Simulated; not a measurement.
# O8Fe4Mn2, PBE +U: a self-consistent calculation at fixed positions

Program: an electronic-structure code (development build), plane waves with its own PAW datasets. The cell is a known structure type with other elements put in, at an estimated volume. It was generated, and needn't be a real material.

## Input

Lengths are in Å, energies in eV and positions fractional. Keys for the starting density, mixing and convergence are left out.

```yaml
crystal:
  lattice:
    - [0.0, 4.1146647, 4.1146647]
    - [4.1146647, 0.0, 4.1146647]
    - [4.1146647, 4.1146647, 0.0]
  atoms:
    - { symbol: O, position: [0.375, 0.375, 0.375], spin: 0.0 }
    - { symbol: O, position: [0.375, 0.875, 0.875], spin: 0.0 }
    - { symbol: O, position: [0.375, 0.375, 0.875], spin: 0.0 }
    - { symbol: O, position: [0.875, 0.375, 0.875], spin: 0.0 }
    - { symbol: O, position: [0.875, 0.375, 0.375], spin: 0.0 }
    - { symbol: O, position: [0.875, 0.875, 0.875], spin: 0.0 }
    - { symbol: O, position: [0.375, 0.875, 0.375], spin: 0.0 }
    - { symbol: O, position: [0.875, 0.875, 0.375], spin: 0.0 }
    - { symbol: Fe, position: [0.625, 0.625, 0.625], spin: 4.0 }
    - { symbol: Fe, position: [0.125, 0.625, 0.625], spin: 4.0 }
    - { symbol: Fe, position: [0.625, 0.625, 0.125], spin: 4.0 }
    - { symbol: Fe, position: [0.625, 0.125, 0.625], spin: 4.0 }
    - { symbol: Mn, position: [0.0, 0.0, 0.0], spin: -4.5 }
    - { symbol: Mn, position: [0.25, 0.25, 0.25], spin: -4.5 }
kpoints:
  mp_grid: { grid: [4, 4, 4], shift: [0.0, 0.0, 0.0] }
magnetization:
  spin_polarized: true
scf:
  occupations: { method: fermi_dirac }
hamiltonian:
  pseudopotentials: { kind: paw }
  xc: pbe
  hubbard:
    projectors: atomic
    sites:
      - { species: Fe, l: d, u_eff: 4.66 }
      - { species: Mn, l: d, u_eff: 3.2 }
basis:
  ecutwfc: 420
```

## Result

- Free energy: -30243.4317 eV per cell, -2160.2451 eV per atom (its zero depends on the PAW datasets)
- Energy extrapolated to zero smearing: -30243.3842 eV per cell
- Valence electrons: 142
- k-points at the start of the run: 36 (the crystal's symmetry wasn't imposed)
- Spin: collinear
- Total spin moment of the cell: about 10.0 μB

Electrons near each atom are the smooth valence density's integral over a sphere (radii in Å: O 0.95, Fe 1.40, Mn 1.40). The spheres may overlap, only waves up to 11 Å⁻¹ are summed, and the values aren't ionic charges. The spin moments are the program's own, from other spheres that don't overlap.

| Atom | Electrons | Spin moment, μB |
|---|---|---|
| O 1 | 5.80 | 0.22 |
| O 2 | 5.80 | 0.20 |
| O 3 | 5.80 | 0.20 |
| O 4 | 5.80 | 0.20 |
| O 5 | 5.80 | 0.20 |
| O 6 | 5.80 | 0.22 |
| O 7 | 5.80 | 0.20 |
| O 8 | 5.80 | 0.20 |
| Fe 9 | 15.84 | 3.53 |
| Fe 10 | 15.74 | 3.73 |
| Fe 11 | 15.74 | 3.73 |
| Fe 12 | 15.74 | 3.73 |
| Mn 13 | 16.19 | -3.07 |
| Mn 14 | 16.19 | -3.07 |

Long-wave Fourier components of the smooth valence density, as its integral over the cell times exp(-iG·r), in electrons:

| h k l | d, Å | Re | Im |
|---|---|---|---|
| 0 0 1 | 4.751 | -6.60 | 6.60 |
| 0 1 0 | 4.751 | -6.60 | 6.60 |
| 1 0 0 | 4.751 | -6.60 | 6.60 |
| 1 1 1 | 4.751 | -6.52 | -6.52 |
| 0 1 1 | 4.115 | 0.00 | -0.10 |
| 1 0 1 | 4.115 | 0.00 | -0.10 |
| 1 1 0 | 4.115 | 0.00 | -0.10 |
| 0 1 -1 | 2.909 | 20.3 | 0.00 |
| 1 0 -1 | 2.909 | 20.3 | 0.00 |
| 1 1 2 | 2.909 | 20.2 | 0.00 |
| 1 2 1 | 2.909 | 20.2 | 0.00 |
| 1 -1 0 | 2.909 | 20.3 | 0.00 |
| 2 1 1 | 2.909 | 20.2 | 0.00 |
| 0 1 2 | 2.481 | 23.3 | 23.3 |

This state isn't known to be the ground state.
